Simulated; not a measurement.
# Nb4Hf5Si6, PBE: a self-consistent calculation at fixed positions

Program: an electronic-structure code (development build), plane waves with its own PAW datasets. The cell is a crystal's, with a point defect. It was generated, and needn't be a real material.

## Input

Lengths are in Å, energies in eV and positions fractional. Keys for the starting density, mixing and convergence are left out.

```yaml
crystal:
  lattice:
    - [3.881581, 6.741031, 0.004267]
    - [-3.893981, 6.74819, 0.011101]
    - [-0.004724, 0.006134, 5.3729]
  atoms:
    - { symbol: Nb, position: [0.332843, 0.338343, 0.995905] }
    - { symbol: Nb, position: [0.66404, 0.656271, 0.501761] }
    - { symbol: Nb, position: [0.672013, 0.671803, 0.997361] }
    - { symbol: Nb, position: [0.340891, 0.329973, 0.499335] }
    - { symbol: Hf, position: [0.248442, 0.74614, 0.251691] }
    - { symbol: Hf, position: [0.000992, 0.237556, 0.246176] }
    - { symbol: Hf, position: [0.75755, 0.247878, 0.757447] }
    - { symbol: Hf, position: [0.758659, 0.988891, 0.241204] }
    - { symbol: Hf, position: [0.007691, 0.754608, 0.74211] }
    - { symbol: Si, position: [0.609874, 0.381202, 0.254826] }
    - { symbol: Si, position: [0.614682, 0.000321, 0.758489] }
    - { symbol: Si, position: [0.993537, 0.610297, 0.250173] }
    - { symbol: Si, position: [0.38584, 0.621931, 0.744969] }
    - { symbol: Si, position: [0.391009, 0.003446, 0.25255] }
    - { symbol: Si, position: [0.993571, 0.383659, 0.754344] }
kpoints:
  mp_grid: { grid: [3, 3, 4], shift: [0.5, 0.0, 0.0] }
magnetization:
  spin_polarized: false
scf:
  occupations: { method: fermi_dirac }
  lower_state_search: "off"
hamiltonian:
  pseudopotentials: { kind: paw }
  xc: pbe
basis:
  ecutwfc: 420
```

## Result

- Free energy: -100639.0770 eV per cell, -6709.2718 eV per atom (its zero depends on the PAW datasets)
- Energy extrapolated to zero smearing: -100638.9590 eV per cell
- Valence electrons: 206
- k-points at the start of the run: 19
- Spin: not polarised

Electrons near each atom are the smooth valence density's integral over a sphere (radii in Å: Nb 1.40, Hf 1.40, Si 1.40). The spheres may overlap, only waves up to 11 Å⁻¹ are summed, and the values aren't ionic charges.

| Atom | Electrons |
|---|---|
| Nb 1 | 11.47 |
| Nb 2 | 11.49 |
| Nb 3 | 11.50 |
| Nb 4 | 11.47 |
| Hf 5 | 23.97 |
| Hf 6 | 23.96 |
| Hf 7 | 24.03 |
| Hf 8 | 24.06 |
| Hf 9 | 23.99 |
| Si 10 | 3.69 |
| Si 11 | 3.57 |
| Si 12 | 3.69 |
| Si 13 | 3.57 |
| Si 14 | 3.51 |
| Si 15 | 3.55 |

Long-wave Fourier components of the smooth valence density, as its integral over the cell times exp(-iG·r), in electrons:

| h k l | d, Å | Re | Im |
|---|---|---|---|
| 1 1 0 | 6.745 | 25.4 | 23.8 |
| 0 1 0 | 6.742 | -0.01 | 1.45 |
| 1 0 0 | 6.731 | 23.9 | 22.9 |
| 0 0 1 | 5.373 | 1.49 | -22.0 |
| 0 1 1 | 4.207 | 2.97 | -23.0 |
| 1 1 1 | 4.207 | -19.5 | 0.73 |
| 1 0 -1 | 4.200 | 20.3 | 3.05 |
| 1 0 1 | 4.198 | -19.4 | 1.94 |
| 1 1 -1 | 4.198 | 18.1 | -0.11 |
| 0 1 -1 | 4.196 | 0.37 | 19.0 |
| 1 2 0 | 3.896 | -13.7 | 19.1 |
| 2 1 0 | 3.889 | 15.4 | -0.62 |
| 1 -1 0 | 3.888 | -7.08 | 20.5 |
| 2 2 0 | 3.372 | -30.9 | -0.10 |

This state isn't known to be the ground state.
